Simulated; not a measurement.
# ReBa2O6Ca, a composed functional: a self-consistent calculation at fixed positions

Program: an electronic-structure code (development build), plane waves with its own PAW datasets. The cell is strained, with displaced atoms. It was generated, and needn't be a real material.

## Input

Lengths are in Å, energies in eV and positions fractional. Keys for the starting density, mixing and convergence are left out.

```yaml
crystal:
  lattice:
    - [0.119703, 5.934675, -0.106772]
    - [6.011053, 0.119703, 0.110977]
    - [2.98656, 3.10302, -4.206186]
  atoms:
    - { symbol: Re, position: [0.982575, 0.003388, 0.003201] }
    - { symbol: Ba, position: [0.742031, 0.29102, 0.471086] }
    - { symbol: Ba, position: [0.243323, 0.765043, 0.479386] }
    - { symbol: O, position: [0.225693, 0.17466, 0.029637] }
    - { symbol: O, position: [0.2394, 0.737131, 0.962427] }
    - { symbol: O, position: [0.73594, 0.761994, 0.991562] }
    - { symbol: O, position: [0.803874, 0.242995, 0.996535] }
    - { symbol: O, position: [0.207117, 0.2772, 0.514348] }
    - { symbol: O, position: [0.785821, 0.784201, 0.445676] }
    - { symbol: Ca, position: [0.504866, 0.505442, 0.982267] }
kpoints:
  mp_grid: { grid: [4, 4, 4], shift: [0.5, 0.5, 0.0] }
magnetization:
  spin_polarized: false
scf:
  occupations: { method: fermi_dirac }
  lower_state_search: "off"
hamiltonian:
  pseudopotentials: { kind: paw }
  xc: { exchange: { rpw86: 0.77, pbe: 0.23 }, correlation: lyp }
basis:
  ecutwfc: 420
```

## Result

- Free energy: -28165.7053 eV per cell, -2816.5705 eV per atom (its zero depends on the PAW datasets)
- Energy extrapolated to zero smearing: -28165.6245 eV per cell
- Valence electrons: 81
- k-points at the start of the run: 32
- Spin: not polarised

Electrons near each atom are the smooth valence density's integral over a sphere (radii in Å: Re 1.40, Ba 1.40, O 0.95, Ca 1.40). The spheres may overlap, only waves up to 11 Å⁻¹ are summed, and the values aren't ionic charges.

| Atom | Electrons |
|---|---|
| Re 1 | 14.42 |
| Ba 2 | 7.35 |
| Ba 3 | 7.37 |
| O 4 | 5.73 |
| O 5 | 5.67 |
| O 6 | 5.66 |
| O 7 | 5.84 |
| O 8 | 5.67 |
| O 9 | 5.76 |
| Ca 10 | 8.96 |

Long-wave Fourier components of the smooth valence density, as the integral over the cell of the density times exp(-iG·r), in electrons:

| h k l | d, Å | Re | Im |
|---|---|---|---|
| 0 1 0 | 4.977 | 5.61 | 0.88 |
| 1 0 1 | 4.932 | 6.04 | 0.34 |
| 0 1 1 | 4.800 | 6.68 | -1.01 |
| 1 0 0 | 4.762 | 8.64 | 1.07 |
| 1 1 1 | 4.308 | 17.1 | -1.76 |
| 0 0 1 | 4.204 | 17.4 | -1.75 |
| 1 -1 0 | 4.134 | 17.0 | 2.46 |
| 1 -1 1 | 3.028 | 11.3 | 0.40 |
| 1 1 0 | 3.009 | 12.3 | -2.45 |
| 1 1 2 | 3.008 | 10.6 | 1.64 |
| 0 2 1 | 3.002 | 12.5 | -8.90 |
| 2 0 1 | 2.964 | 11.7 | 4.51 |
| 1 -1 -1 | 2.874 | 11.7 | 2.99 |
| 1 2 1 | 2.605 | -3.05 | -1.94 |

This state isn't known to be the ground state.
